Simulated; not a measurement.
# Sc8Cd6Pb2B2, PBE: a self-consistent calculation at fixed positions

Program: an electronic-structure code (development build), plane waves with its own PAW datasets. The cell is a stack of two films. It was generated, and needn't be a real material.

## Input

Lengths are in Å, energies in eV and positions fractional. Keys for the starting density, mixing and convergence are left out.

```yaml
crystal:
  lattice:
    - [4.621552, -0.003119, -0.012994]
    - [0.004235, -6.253063, 0.021244]
    - [-0.035536, -0.042783, 12.66986]
  atoms:
    - { symbol: Sc, position: [0.254742, 0.594365, 0.028691] }
    - { symbol: Sc, position: [0.757216, 0.105283, 0.173754] }
    - { symbol: Cd, position: [0.236809, 0.353179, 0.239657] }
    - { symbol: Cd, position: [0.757817, 0.341843, 0.390637] }
    - { symbol: Cd, position: [0.2565, 0.102074, 0.038742] }
    - { symbol: Cd, position: [0.763995, 0.854715, 0.405163] }
    - { symbol: Cd, position: [0.249628, 0.85744, 0.247738] }
    - { symbol: Cd, position: [0.741058, 0.613091, 0.174873] }
    - { symbol: Pb, position: [0.166518, 0.525979, 0.536063] }
    - { symbol: Pb, position: [0.134901, 0.037486, 0.787254] }
    - { symbol: B, position: [0.655029, 0.037815, 0.539752] }
    - { symbol: B, position: [0.669778, 0.547151, 0.78443] }
    - { symbol: Sc, position: [0.641512, 0.775932, 0.65943] }
    - { symbol: Sc, position: [0.647227, 0.302577, 0.908489] }
    - { symbol: Sc, position: [0.160233, 0.042149, 0.537077] }
    - { symbol: Sc, position: [0.164468, 0.517776, 0.78223] }
    - { symbol: Sc, position: [0.647229, 0.282771, 0.656957] }
    - { symbol: Sc, position: [0.661201, 0.814027, 0.912543] }
kpoints:
  mp_grid: { grid: [4, 3, 2], shift: [0.0, 0.5, 0.5] }
magnetization:
  spin_polarized: false
scf:
  occupations: { method: fermi_dirac }
  lower_state_search: "off"
hamiltonian:
  pseudopotentials: { kind: paw }
  xc: pbe
basis:
  ecutwfc: 420
```

## Result

- Free energy: -90739.3200 eV per cell, -5041.0733 eV per atom (its zero depends on the PAW datasets)
- Energy extrapolated to zero smearing: -90739.1200 eV per cell
- Valence electrons: 242
- k-points at the start of the run: 12
- Spin: not polarised

Electrons near each atom are the smooth valence density's integral over a sphere (radii in Å: Sc 1.40, Cd 1.40, Pb 1.40, B 1.15). The spheres may overlap, only waves up to 11 Å⁻¹ are summed, and the values aren't ionic charges.

| Atom | Electrons |
|---|---|
| Sc 1 | 9.53 |
| Sc 2 | 9.54 |
| Cd 3 | 18.86 |
| Cd 4 | 18.76 |
| Cd 5 | 18.95 |
| Cd 6 | 18.93 |
| Cd 7 | 18.83 |
| Cd 8 | 18.86 |
| Pb 9 | 12.19 |
| Pb 10 | 12.22 |
| B 11 | 3.02 |
| B 12 | 3.06 |
| Sc 13 | 9.83 |
| Sc 14 | 9.71 |
| Sc 15 | 9.71 |
| Sc 16 | 9.74 |
| Sc 17 | 9.82 |
| Sc 18 | 9.63 |

Long-wave Fourier components of the smooth valence density, as its integral over the cell times exp(-iG·r), in electrons:

| h k l | d, Å | Re | Im |
|---|---|---|---|
| 0 0 1 | 12.669 | -0.55 | -34.1 |
| 0 0 2 | 6.335 | -16.8 | -3.34 |
| 0 1 0 | 6.253 | 1.72 | -2.98 |
| 0 1 1 | 5.622 | 5.77 | 0.11 |
| 0 1 -1 | 5.592 | -0.57 | -5.32 |
| 1 0 0 | 4.622 | 0.85 | -0.27 |
| 0 1 2 | 4.465 | 13.3 | -2.37 |
| 0 1 -2 | 4.435 | 9.51 | -9.07 |
| 1 0 -1 | 4.349 | -11.8 | -20.9 |
| 1 0 1 | 4.334 | -10.2 | -28.9 |
| 0 0 3 | 4.223 | -11.6 | 6.15 |
| 1 0 -2 | 3.744 | 21.3 | 0.90 |
| 1 0 2 | 3.724 | -26.0 | 8.90 |
| 1 1 0 | 3.719 | -9.67 | -11.6 |

This state isn't known to be the ground state.
